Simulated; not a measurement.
# V2As2, r2SCAN +U: a self-consistent calculation at fixed positions

Program: an electronic-structure code (development build), plane waves with its own PAW datasets. The cell is a known structure type with other elements put in, at an estimated volume. It was generated, and needn't be a real material.

## Input

Lengths are in Å, energies in eV and positions fractional. Keys for the starting density, mixing and convergence are left out.

```yaml
crystal:
  lattice:
    - [2.75511266, 2.75511266, 0.0]
    - [-2.75511266, 2.75511266, 0.0]
    - [0.0, 0.0, 5.51022532]
  atoms:
    - { symbol: V, position: [0.0, 0.0, 0.0], spin: 2.0 }
    - { symbol: V, position: [0.5, 0.5, 0.5], spin: 2.0 }
    - { symbol: As, position: [0.5, 0.0, 0.25] }
    - { symbol: As, position: [0.0, 0.5, 0.75] }
kpoints:
  mp_grid: { grid: [5, 5, 3], shift: [0.5, 0.5, 0.0] }
magnetization:
  spin_polarized: true
scf:
  occupations: { method: fermi_dirac }
hamiltonian:
  pseudopotentials: { kind: paw }
  xc: r2scan
  hubbard:
    projectors: all-electron-ortho-atomic
    sites: [{ species: V, l: d, u_eff: 4.11 }]
basis:
  ecutwfc: 500
```

## Result

- Free energy: -15557.7909 eV per cell, -3889.4477 eV per atom (its zero depends on the PAW datasets)
- Energy extrapolated to zero smearing: -15557.7849 eV per cell
- Valence electrons: 56
- k-points at the start of the run: 12
- Spin: collinear
- Total spin moment of the cell: about 4.0 μB

Electrons near each atom are the smooth valence density's integral over a sphere (radii in Å: V 1.40, As 1.40). The spheres may overlap, only waves up to 11 Å⁻¹ are summed, and the values aren't ionic charges. The spin moments are the program's own, from other spheres that don't overlap.

| Atom | Electrons | Spin moment, μB |
|---|---|---|
| V 1 | 12.21 | 2.00 |
| V 2 | 12.21 | 2.00 |
| As 3 | 14.62 | -0.18 |
| As 4 | 14.62 | -0.18 |

Long-wave Fourier components of the smooth valence density, as its integral over the cell times exp(-iG·r), in electrons:

| h k l | d, Å | Re | Im |
|---|---|---|---|
| 0 1 1 | 3.181 | 17.2 | -21.2 |
| 0 1 -1 | 3.181 | 17.2 | 21.2 |
| 1 0 1 | 3.181 | 17.2 | 21.2 |
| 1 0 -1 | 3.181 | 17.2 | -21.2 |
| 1 -1 0 | 2.755 | -3.43 | 0.00 |
| 0 0 2 | 2.755 | -3.43 | 0.00 |
| 1 1 0 | 2.755 | -3.43 | 0.00 |
| 1 -1 2 | 1.948 | 25.0 | 0.00 |
| 1 -1 -2 | 1.948 | 25.0 | 0.00 |
| 2 0 0 | 1.948 | 25.0 | 0.00 |
| 0 2 0 | 1.948 | 25.0 | 0.00 |
| 1 1 2 | 1.948 | 25.0 | 0.00 |
| 1 1 -2 | 1.948 | 25.0 | 0.00 |
| 2 -1 1 | 1.661 | 8.97 | -11.4 |

A later search on this cell and these settings reached a state 2.1 meV per atom lower, so the state above isn't the ground state.
